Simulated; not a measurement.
# BaEr2NiS5, PBE +U: a self-consistent calculation at fixed positions

Program: an electronic-structure code (development build), plane waves with its own PAW datasets. The cell is a known structure type with other elements put in, at an estimated volume. It was generated, and needn't be a real material.

## Input

Lengths are in Å, energies in eV and positions fractional. Keys for the starting density, mixing and convergence are left out.

```yaml
crystal:
  lattice:
    - [0.0, 6.46143501, 0.0]
    - [4.22284588, 0.0, 0.0]
    - [2.11142294, 3.2307175, -6.35654117]
  atoms:
    - { symbol: Ba, position: [0.5, 0.0, 0.0] }
    - { symbol: Er, position: [0.2028, 0.2028, 0.5944], spin: 3.0 }
    - { symbol: Er, position: [0.7972, 0.7972, 0.4056], spin: -3.0 }
    - { symbol: Ni, position: [0.0, 0.5, 0.0], spin: 2.0 }
    - { symbol: S, position: [0.3905, 0.6487, 0.7026] }
    - { symbol: S, position: [0.9069, 0.6487, 0.7026] }
    - { symbol: S, position: [0.6095, 0.3513, 0.2974] }
    - { symbol: S, position: [0.0931, 0.3513, 0.2974] }
    - { symbol: S, position: [0.0, 0.0, 0.0] }
kpoints:
  mp_grid: { grid: [3, 5, 3], shift: [0.0, 0.5, 0.0] }
magnetization:
  spin_polarized: true
scf:
  occupations: { method: fermi_dirac }
hamiltonian:
  pseudopotentials: { kind: paw }
  xc: pbe
  hubbard:
    projectors: all-electron-ortho-atomic
    sites:
      - { species: Er, l: f, u_eff: 5.46 }
      - { species: Ni, l: d, u_eff: 4.98 }
basis:
  ecutwfc: 420
```

## Result

- Free energy: -40484.0019 eV per cell, -4498.2224 eV per atom (its zero depends on the PAW datasets)
- Energy extrapolated to zero smearing: -40483.9913 eV per cell
- Valence electrons: 102
- k-points at the start of the run: 23 (the crystal's symmetry wasn't imposed)
- Spin: collinear
- Total spin moment of the cell: about 1.2 μB

Electrons near each atom are the smooth valence density's integral over a sphere (radii in Å: Ba 1.40, Er 1.40, Ni 1.38, S 1.32). The spheres may overlap, only waves up to 11 Å⁻¹ are summed, and the values aren't ionic charges. The spin moments are the program's own, from other spheres that don't overlap.

| Atom | Electrons | Spin moment, μB |
|---|---|---|
| Ba 1 | 7.38 | 0.00 |
| Er 2 | 20.07 | 2.98 |
| Er 3 | 20.07 | -2.95 |
| Ni 4 | 18.04 | 0.95 |
| S 5 | 5.54 | 0.03 |
| S 6 | 5.54 | 0.03 |
| S 7 | 5.54 | 0.03 |
| S 8 | 5.54 | 0.03 |
| S 9 | 5.85 | 0.01 |

Long-wave Fourier components of the smooth valence density, as its integral over the cell times exp(-iG·r), in electrons:

| h k l | d, Å | Re | Im |
|---|---|---|---|
| 0 0 1 | 6.356 | -9.02 | 0.00 |
| 1 0 0 | 5.760 | 26.0 | 0.00 |
| 1 0 1 | 5.760 | 26.0 | 0.00 |
| 0 1 0 | 4.008 | -5.44 | 0.00 |
| 0 1 1 | 4.008 | -5.44 | 0.00 |
| 1 0 -1 | 3.544 | -11.8 | 0.00 |
| 1 0 2 | 3.544 | -11.8 | 0.00 |
| 1 1 1 | 3.535 | 15.6 | 0.00 |
| 1 -1 0 | 3.535 | 15.6 | 0.00 |
| 2 0 1 | 3.231 | 38.8 | 0.00 |
| 0 0 2 | 3.178 | 22.1 | 0.00 |
| 1 1 0 | 3.089 | -38.7 | 0.00 |
| 1 -1 -1 | 3.089 | -38.6 | 0.00 |
| 1 1 2 | 3.089 | -38.7 | 0.00 |

This state isn't known to be the ground state. An open f shell has many self-consistent states, and a run often ends in a higher one.
